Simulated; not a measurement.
# B3La3Pt6, PBE: a self-consistent calculation at fixed positions

Program: an electronic-structure code (development build), plane waves with its own PAW datasets. The cell is strained, with displaced atoms. It was generated, and needn't be a real material.

## Input

Lengths are in Å, energies in eV and positions fractional. Keys for the starting density, mixing and convergence are left out.

```yaml
crystal:
  lattice:
    - [5.408407, 0.002854, -0.02793]
    - [-2.701732, 4.667243, 0.048669]
    - [-0.039945, 0.057311, 7.663163]
  atoms:
    - { symbol: B, position: [0.491732, 0.993271, 0.511879] }
    - { symbol: B, position: [0.491395, 0.478684, 0.827886] }
    - { symbol: B, position: [0.991116, 0.47008, 0.156318] }
    - { symbol: La, position: [0.530211, 0.029167, 0.005363] }
    - { symbol: La, position: [0.481859, 0.502382, 0.333748] }
    - { symbol: La, position: [0.008007, 0.496997, 0.663125] }
    - { symbol: Pt, position: [0.142874, 0.300765, 0.991247] }
    - { symbol: Pt, position: [0.839284, 0.134448, 0.325233] }
    - { symbol: Pt, position: [0.701471, 0.837256, 0.672689] }
    - { symbol: Pt, position: [0.814332, 0.686568, 0.00341] }
    - { symbol: Pt, position: [0.161379, 0.851136, 0.327691] }
    - { symbol: Pt, position: [0.275524, 0.144327, 0.670085] }
kpoints:
  mp_grid: { grid: [4, 4, 3], shift: [0.0, 0.0, 0.0] }
magnetization:
  spin_polarized: false
scf:
  occupations: { method: fermi_dirac, width: 0.0437 }
  lower_state_search: "off"
hamiltonian:
  pseudopotentials: { kind: paw }
  xc: pbe
basis:
  ecutwfc: 420
```

## Result

- Free energy: -94365.1634 eV per cell, -7863.7636 eV per atom (its zero depends on the PAW datasets)
- Energy extrapolated to zero smearing: -94365.1526 eV per cell
- Valence electrons: 150
- k-points at the start of the run: 26
- Spin: not polarised

Electrons near each atom are the smooth valence density's integral over a sphere (radii in Å: B 1.15, La 1.40, Pt 1.40). The spheres may overlap, only waves up to 11 Å⁻¹ are summed, and the values aren't ionic charges.

| Atom | Electrons |
|---|---|
| B 1 | 3.19 |
| B 2 | 3.54 |
| B 3 | 3.36 |
| La 4 | 8.44 |
| La 5 | 8.38 |
| La 6 | 8.39 |
| Pt 7 | 17.43 |
| Pt 8 | 17.32 |
| Pt 9 | 17.35 |
| Pt 10 | 17.29 |
| Pt 11 | 17.21 |
| Pt 12 | 17.36 |

Long-wave Fourier components of the smooth valence density, as the integral over the cell of the density times exp(-iG·r), in electrons:

| h k l | d, Å | Re | Im |
|---|---|---|---|
| 0 0 1 | 7.662 | 1.96 | 0.26 |
| 1 0 0 | 4.682 | 14.3 | 1.54 |
| 1 -1 0 | 4.677 | 18.6 | 3.97 |
| 0 1 0 | 4.668 | 15.2 | -0.53 |
| 1 -1 -1 | 4.022 | 8.09 | -15.8 |
| 0 1 1 | 4.013 | -15.6 | -4.40 |
| 1 0 -1 | 3.998 | 4.96 | 14.9 |
| 1 0 1 | 3.993 | 7.14 | -6.50 |
| 1 -1 1 | 3.963 | 8.02 | 17.9 |
| 0 1 -1 | 3.961 | -17.0 | -0.85 |
| 0 0 2 | 3.831 | -3.00 | -0.48 |
| 1 -1 -2 | 2.988 | 5.07 | 7.75 |
| 0 1 2 | 2.983 | -10.7 | -1.07 |
| 1 0 -2 | 2.967 | 0.81 | -3.03 |

This state isn't known to be the ground state.
